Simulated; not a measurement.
# BaRhO3, r2SCAN: a self-consistent calculation at fixed positions

Program: an electronic-structure code (development build), plane waves with its own PAW datasets. The cell is a known structure type with other elements put in, then strained and with its atoms displaced. It was generated, and needn't be a real material.

## Input

Lengths are in Å, energies in eV and positions fractional. Keys for the starting density, mixing and convergence are left out.

```yaml
crystal:
  lattice:
    - [3.95494, 0.000324, 0.025061]
    - [0.000324, 3.935826, -0.004191]
    - [0.025061, -0.004191, 3.968407]
  atoms:
    - { symbol: Ba, position: [0.475471, 0.500947, 0.507746] }
    - { symbol: Rh, position: [0.005451, 0.012261, 0.00126] }
    - { symbol: O, position: [0.962871, 0.514569, 0.005782] }
    - { symbol: O, position: [0.487223, 0.004767, 0.985728] }
    - { symbol: O, position: [0.988958, 0.005522, 0.489722] }
kpoints:
  mp_grid: { grid: [5, 5, 5], shift: [0.0, 0.5, 0.0] }
magnetization:
  spin_polarized: false
scf:
  occupations: { method: fermi_dirac }
  lower_state_search: "off"
hamiltonian:
  pseudopotentials: { kind: paw }
  xc: r2scan
basis:
  ecutwfc: 500
```

## Result

- Free energy: -14086.3504 eV per cell, -2817.2701 eV per atom (its zero depends on the PAW datasets)
- Energy extrapolated to zero smearing: -14086.2793 eV per cell
- Valence electrons: 45
- k-points at the start of the run: 63
- Spin: not polarised

Electrons near each atom are the smooth valence density's integral over a sphere (radii in Å: Ba 1.40, Rh 1.40, O 0.95). The spheres may overlap, only waves up to 11 Å⁻¹ are summed, and the values aren't ionic charges.

| Atom | Electrons |
|---|---|
| Ba 1 | 7.45 |
| Rh 2 | 16.92 |
| O 3 | 5.74 |
| O 4 | 5.75 |
| O 5 | 5.74 |

Long-wave Fourier components of the smooth valence density, as its integral over the cell times exp(-iG·r), in electrons:

| h k l | d, Å | Re | Im |
|---|---|---|---|
| 0 0 1 | 3.968 | 12.5 | 0.10 |
| 1 0 0 | 3.955 | 12.4 | -0.10 |
| 0 1 0 | 3.936 | 12.5 | -0.80 |
| 1 0 1 | 2.819 | 8.62 | -0.58 |
| 0 1 -1 | 2.797 | 8.52 | -0.41 |
| 0 1 1 | 2.791 | 8.51 | -0.33 |
| 1 1 0 | 2.790 | 8.47 | -1.36 |
| 1 -1 0 | 2.789 | 8.70 | -0.52 |
| 1 0 -1 | 2.784 | 8.26 | 1.49 |
| 1 -1 1 | 2.293 | -4.17 | -2.28 |
| 1 1 1 | 2.290 | -4.41 | -2.40 |
| 1 1 -1 | 2.274 | -4.33 | -1.56 |
| 1 -1 -1 | 2.271 | -4.11 | -1.43 |
| 0 0 2 | 1.984 | 16.3 | 0.52 |

This state isn't known to be the ground state.
